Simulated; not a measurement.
# Fe2O2Cl2, HSE06: a self-consistent calculation at fixed positions

Program: an electronic-structure code (development build), plane waves with its own PAW datasets. The cell is strained, with displaced atoms. It was generated, and needn't be a real material.

## Input

Lengths are in Å, energies in eV and positions fractional. Keys for the starting density, mixing and convergence are left out.

```yaml
crystal:
  lattice:
    - [3.771912, 0.005257, 0.001692]
    - [0.004626, 3.276569, -0.002733]
    - [0.003451, -0.006335, 7.724465]
  atoms:
    - { symbol: Fe, position: [0.959264, 0.491179, 0.099776], spin: 4.0 }
    - { symbol: Fe, position: [0.473225, 0.94915, 0.885178], spin: -4.0 }
    - { symbol: O, position: [0.028656, 0.975274, 0.909269] }
    - { symbol: O, position: [0.509734, 0.513714, 0.082189] }
    - { symbol: Cl, position: [0.032993, 0.976316, 0.278231] }
    - { symbol: Cl, position: [0.466177, 0.513964, 0.710908] }
kpoints:
  mp_grid: { grid: [5, 6, 3], shift: [0, 0, 0] }
magnetization:
  spin_polarized: true
scf:
  occupations: { method: gaussian, width: 0.0659 }
hamiltonian:
  pseudopotentials: { kind: paw }
  xc: hse06
basis:
  ecutwfc: 420
```

## Result

- Free energy: -12253.1522 eV per cell, -2042.1920 eV per atom (its zero depends on the PAW datasets)
- Energy extrapolated to zero smearing: -12253.1522 eV per cell
- Valence electrons: 58
- k-points at the start of the run: 46
- Spin: collinear
- Total spin moment of the cell: about 0.0 μB

Electrons near each atom are the smooth valence density's integral over a sphere (radii in Å: Fe 1.40, O 0.95, Cl 1.28). The spheres may overlap, only waves up to 11 Å⁻¹ are summed, and the values aren't ionic charges. The spin moments are the program's own, from other spheres that don't overlap.

| Atom | Electrons | Spin moment, μB |
|---|---|---|
| Fe 1 | 16.39 | 3.58 |
| Fe 2 | 16.65 | -3.53 |
| O 3 | 5.84 | -0.14 |
| O 4 | 5.83 | 0.15 |
| Cl 5 | 6.45 | 0.19 |
| Cl 6 | 6.56 | -0.18 |

Long-wave Fourier components of the smooth valence density, as its integral over the cell times exp(-iG·r), in electrons:

| h k l | d, Å | Re | Im |
|---|---|---|---|
| 0 0 1 | 7.724 | 30.5 | 1.25 |
| 0 0 2 | 3.862 | 1.75 | 0.21 |
| 1 0 0 | 3.772 | -0.30 | -1.40 |
| 1 0 1 | 3.391 | 4.30 | -16.5 |
| 1 0 -1 | 3.388 | -3.15 | 18.1 |
| 0 1 0 | 3.277 | -0.62 | 5.16 |
| 0 1 -1 | 3.018 | 1.70 | -8.34 |
| 0 1 1 | 3.015 | -3.68 | 14.2 |
| 1 0 2 | 2.700 | 6.42 | -8.80 |
| 1 0 -2 | 2.697 | -3.87 | 11.9 |
| 0 0 3 | 2.575 | -6.26 | -1.00 |
| 0 1 -2 | 2.501 | 1.53 | -27.8 |
| 0 1 2 | 2.497 | -6.34 | 27.8 |
| 1 1 0 | 2.477 | -5.36 | -8.28 |

This state isn't known to be the ground state. A hybrid can settle in a wrong state on a partly filled d or f shell, so these values are doubtful.
